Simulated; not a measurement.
# Cr4O4Br4, r2SCAN +U: a self-consistent calculation at fixed positions

Program: an electronic-structure code (development build), plane waves with its own PAW datasets. The cell matches entry 1534386 of the Crystallography Open Database, at 1.004 times its volume per atom.

## Input

Lengths are in Å, energies in eV and positions fractional. Keys for the starting density, mixing and convergence are left out.

```yaml
crystal:
  lattice:
    - [3.86809184, 0.0, 0.0]
    - [0.0, 3.23626012, 0.0]
    - [0.0, 0.0, 16.74203873]
  atoms:
    - { symbol: Cr, position: [0.25, 0.25, 0.051] }
    - { symbol: Cr, position: [0.25, 0.25, 0.551] }
    - { symbol: Cr, position: [0.75, 0.75, 0.449] }
    - { symbol: Cr, position: [0.75, 0.75, 0.949] }
    - { symbol: O, position: [0.25, 0.75, 0.4825] }
    - { symbol: O, position: [0.25, 0.75, 0.9825] }
    - { symbol: O, position: [0.75, 0.25, 0.0175] }
    - { symbol: O, position: [0.75, 0.25, 0.5175] }
    - { symbol: Br, position: [0.25, 0.75, 0.16] }
    - { symbol: Br, position: [0.25, 0.75, 0.66] }
    - { symbol: Br, position: [0.75, 0.25, 0.34] }
    - { symbol: Br, position: [0.75, 0.25, 0.84] }
kpoints:
  mp_grid: { grid: [5, 6, 1], shift: [0.0, 0.0, 0.0] }
magnetization:
  spin_polarized: true
scf:
  occupations: { method: fermi_dirac, width: 0.0514 }
hamiltonian:
  pseudopotentials: { kind: paw }
  xc: r2scan
  hubbard:
    projectors: all-electron-ortho-atomic
    sites: [{ species: Cr, l: d, u_eff: 6.66 }]
basis:
  ecutwfc: 500
```

## Result

- Free energy: -26973.1940 eV per cell, -2247.7662 eV per atom (its zero depends on the PAW datasets)
- Energy extrapolated to zero smearing: -26973.1940 eV per cell
- Valence electrons: 108
- k-points at the start of the run: 12
- Spin: collinear
- Total spin moment of the cell: about 12.0 μB

Electrons near each atom are the smooth valence density's integral over a sphere (radii in Å: Cr 1.40, O 0.95, Br 1.40). The spheres may overlap, only waves up to 11 Å⁻¹ are summed, and the values aren't ionic charges. The spin moments are the program's own, from other spheres that don't overlap.

| Atom | Electrons | Spin moment, μB |
|---|---|---|
| Cr 1 | 13.70 | 2.60 |
| Cr 2 | 13.70 | 2.60 |
| Cr 3 | 13.70 | 2.60 |
| Cr 4 | 13.70 | 2.60 |
| O 5 | 5.85 | -0.09 |
| O 6 | 5.85 | -0.09 |
| O 7 | 5.85 | -0.09 |
| O 8 | 5.85 | -0.09 |
| Br 9 | 6.23 | -0.08 |
| Br 10 | 6.23 | -0.08 |
| Br 11 | 6.23 | -0.08 |
| Br 12 | 6.23 | -0.08 |

Long-wave Fourier components of the smooth valence density, as its integral over the cell times exp(-iG·r), in electrons:

| h k l | d, Å | Re | Im |
|---|---|---|---|
| 0 0 2 | 8.371 | 53.7 | 0.00 |
| 0 0 4 | 4.186 | 19.8 | 0.00 |
| 1 0 2 | 3.511 | -33.0 | 0.00 |
| 1 0 -2 | 3.511 | 33.0 | 0.00 |
| 0 1 2 | 3.018 | -15.4 | 0.00 |
| 0 1 -2 | 3.018 | 15.4 | 0.00 |
| 1 0 4 | 2.841 | -19.0 | 0.00 |
| 1 0 -4 | 2.841 | 19.0 | 0.00 |
| 0 0 6 | 2.790 | 11.2 | 0.00 |
| 0 1 4 | 2.560 | -44.7 | 0.00 |
| 0 1 -4 | 2.560 | 44.7 | 0.00 |
| 1 1 0 | 2.482 | -9.14 | 0.00 |
| 1 -1 0 | 2.482 | 9.14 | 0.00 |
| 1 1 2 | 2.380 | -13.0 | 0.00 |

This state isn't known to be the ground state.
